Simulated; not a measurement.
# Ba2CuBrO2, PBE: a self-consistent calculation at fixed positions

Program: an electronic-structure code (development build), plane waves with its own PAW datasets. The cell is strained, with displaced atoms. It was generated, and needn't be a real material.

## Input

Lengths are in Å, energies in eV and positions fractional. Keys for the starting density, mixing and convergence are left out.

```yaml
crystal:
  lattice:
    - [4.283078, -0.01915, 0.023048]
    - [-2.158124, 3.716544, -0.03702]
    - [-2.094276, 1.1778, 9.755902]
  atoms:
    - { symbol: Ba, position: [0.739938, 0.254275, 0.23865] }
    - { symbol: Ba, position: [0.247248, 0.748706, 0.762543] }
    - { symbol: Cu, position: [0.512666, 0.504051, 0.501475] }
    - { symbol: Br, position: [0.999941, 0.009452, 0.998722] }
    - { symbol: O, position: [0.445626, 0.568146, 0.315579] }
    - { symbol: O, position: [0.557365, 0.440023, 0.686717] }
kpoints:
  mp_grid: { grid: [5, 5, 2], shift: [0.5, 0.5, 0.5] }
magnetization:
  spin_polarized: false
scf:
  occupations: { method: fermi_dirac, width: 0.0361 }
  lower_state_search: "off"
hamiltonian:
  pseudopotentials: { kind: paw }
  xc: pbe
basis:
  ecutwfc: 420
```

## Result

- Free energy: -22449.7593 eV per cell, -3741.6266 eV per atom (its zero depends on the PAW datasets)
- Energy extrapolated to zero smearing: -22449.7593 eV per cell
- Valence electrons: 58
- k-points at the start of the run: 25
- Spin: not polarised

Electrons near each atom are the smooth valence density's integral over a sphere (radii in Å: Ba 1.40, Cu 1.40, Br 1.40, O 0.95). The spheres may overlap, only waves up to 11 Å⁻¹ are summed, and the values aren't ionic charges.

| Atom | Electrons |
|---|---|
| Ba 1 | 7.42 |
| Ba 2 | 7.42 |
| Cu 3 | 19.12 |
| Br 4 | 6.15 |
| O 5 | 5.65 |
| O 6 | 5.65 |

Long-wave Fourier components of the smooth valence density, as its integral over the cell times exp(-iG·r), in electrons:

| h k l | d, Å | Re | Im |
|---|---|---|---|
| 0 0 1 | 9.775 | -15.3 | 0.26 |
| 0 0 2 | 4.887 | 1.80 | -0.02 |
| 1 -1 -1 | 3.686 | -21.5 | 0.68 |
| 0 1 0 | 3.684 | -21.4 | 0.41 |
| 1 0 0 | 3.666 | -21.5 | 1.34 |
| 1 -1 0 | 3.622 | 17.6 | -0.95 |
| 0 1 1 | 3.582 | 17.5 | -0.86 |
| 1 0 -1 | 3.580 | 17.1 | -1.54 |
| 0 1 -1 | 3.326 | 26.8 | -0.53 |
| 1 0 1 | 3.302 | 27.1 | -1.03 |
| 1 -1 -2 | 3.298 | 26.5 | 0.07 |
| 0 0 3 | 3.258 | -4.54 | 0.32 |
| 1 -1 1 | 3.166 | -9.25 | 1.15 |
| 1 0 -2 | 3.123 | -8.81 | 0.83 |

This state isn't known to be the ground state.
